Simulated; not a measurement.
# Cl4Fe2Mn, LDA with spin-orbit coupling: a self-consistent calculation at fixed positions

Program: an electronic-structure code (development build), plane waves with its own PAW datasets. The cell is a known structure type with other elements put in, then strained and with its atoms displaced. It was generated, and needn't be a real material.

## Input

Lengths are in Å, energies in eV and positions fractional. Keys for the starting density, mixing and convergence are left out.

```yaml
crystal:
  lattice:
    - [-0.004282, 4.381278, 0.002034]
    - [4.366033, -0.004282, 0.003917]
    - [2.174616, 2.185248, -6.96689]
  atoms:
    - { symbol: Cl, position: [0.147282, 0.120645, 0.709968] }
    - { symbol: Cl, position: [0.806459, 0.848564, 0.322151] }
    - { symbol: Fe, position: [0.341401, 0.353429, 0.272517], spin: 4, spin_axis: [0.94486, 0.29677, -0.13846] }
    - { symbol: Fe, position: [0.689124, 0.634904, 0.709776], spin: 4, spin_axis: [0.94486, 0.29677, -0.13846] }
    - { symbol: Cl, position: [0.479593, 0.002316, 0.99246] }
    - { symbol: Cl, position: [0.971722, 0.504548, 0.008256] }
    - { symbol: Mn, position: [0.01305, 0.004021, 0.998454], spin: 4.5, spin_axis: [0.94486, 0.29677, -0.13846] }
kpoints:
  mp_grid: { grid: [4, 4, 3], shift: [0.5, 0.0, 0.0] }
magnetization:
  noncollinear: true
  spin_orbit: true
scf:
  occupations: { method: fermi_dirac }
hamiltonian:
  pseudopotentials: { kind: paw_fr }
  xc: lda
basis:
  ecutwfc: 420
```

## Result

- Free energy: -16854.1425 eV per cell, -2407.7346 eV per atom (its zero depends on the PAW datasets)
- Energy extrapolated to zero smearing: -16853.9219 eV per cell
- Valence electrons: 75
- k-points at the start of the run: 48
- Spin: spinor wavefunctions
- Total spin moment of the cell: about (0.4, 5.4, -7.5) μB

Electrons near each atom are the smooth valence density's integral over a sphere (radii in Å: Cl 1.28, Fe 1.40, Mn 1.40). The spheres may overlap, only waves up to 11 Å⁻¹ are summed, and the values aren't ionic charges. The spin moments are the program's own, under a smooth weight round each atom that overlaps its neighbours', so an atom can show some of a neighbour's spin and they needn't add up to the total.

| Atom | Electrons | Spin moment (x, y, z), μB |
|---|---|---|
| Cl 1 | 6.37 | 0.01, 0.08, -0.11 |
| Cl 2 | 6.20 | 0.00, 0.05, -0.07 |
| Fe 3 | 14.77 | 0.12, 1.76, -2.45 |
| Fe 4 | 14.79 | 0.12, 1.75, -2.44 |
| Cl 5 | 6.47 | 0.01, 0.12, -0.16 |
| Cl 6 | 6.42 | 0.01, 0.09, -0.13 |
| Mn 7 | 15.80 | 0.08, 1.19, -1.64 |

Long-wave Fourier components of the smooth valence density, as its integral over the cell times exp(-iG·r), in electrons:

| h k l | d, Å | Re | Im |
|---|---|---|---|
| 0 0 1 | 6.970 | 16.1 | 0.22 |
| 1 0 0 | 4.181 | 4.72 | 1.07 |
| 1 0 1 | 4.179 | -1.86 | -0.01 |
| 0 1 0 | 4.169 | 1.95 | -0.23 |
| 0 1 1 | 4.164 | 0.33 | -1.19 |
| 0 0 2 | 3.485 | -9.11 | -1.06 |
| 1 0 -1 | 3.189 | 25.6 | -5.74 |
| 1 0 2 | 3.186 | 21.7 | -0.57 |
| 0 1 -1 | 3.185 | 24.5 | -2.51 |
| 0 1 2 | 3.179 | 23.8 | 4.59 |
| 1 -1 0 | 3.096 | 32.9 | -4.55 |
| 1 1 1 | 3.090 | 33.1 | -1.08 |
| 1 -1 1 | 2.830 | 3.23 | -1.55 |
| 1 -1 -1 | 2.829 | -8.03 | -0.71 |

This state isn't known to be the ground state.
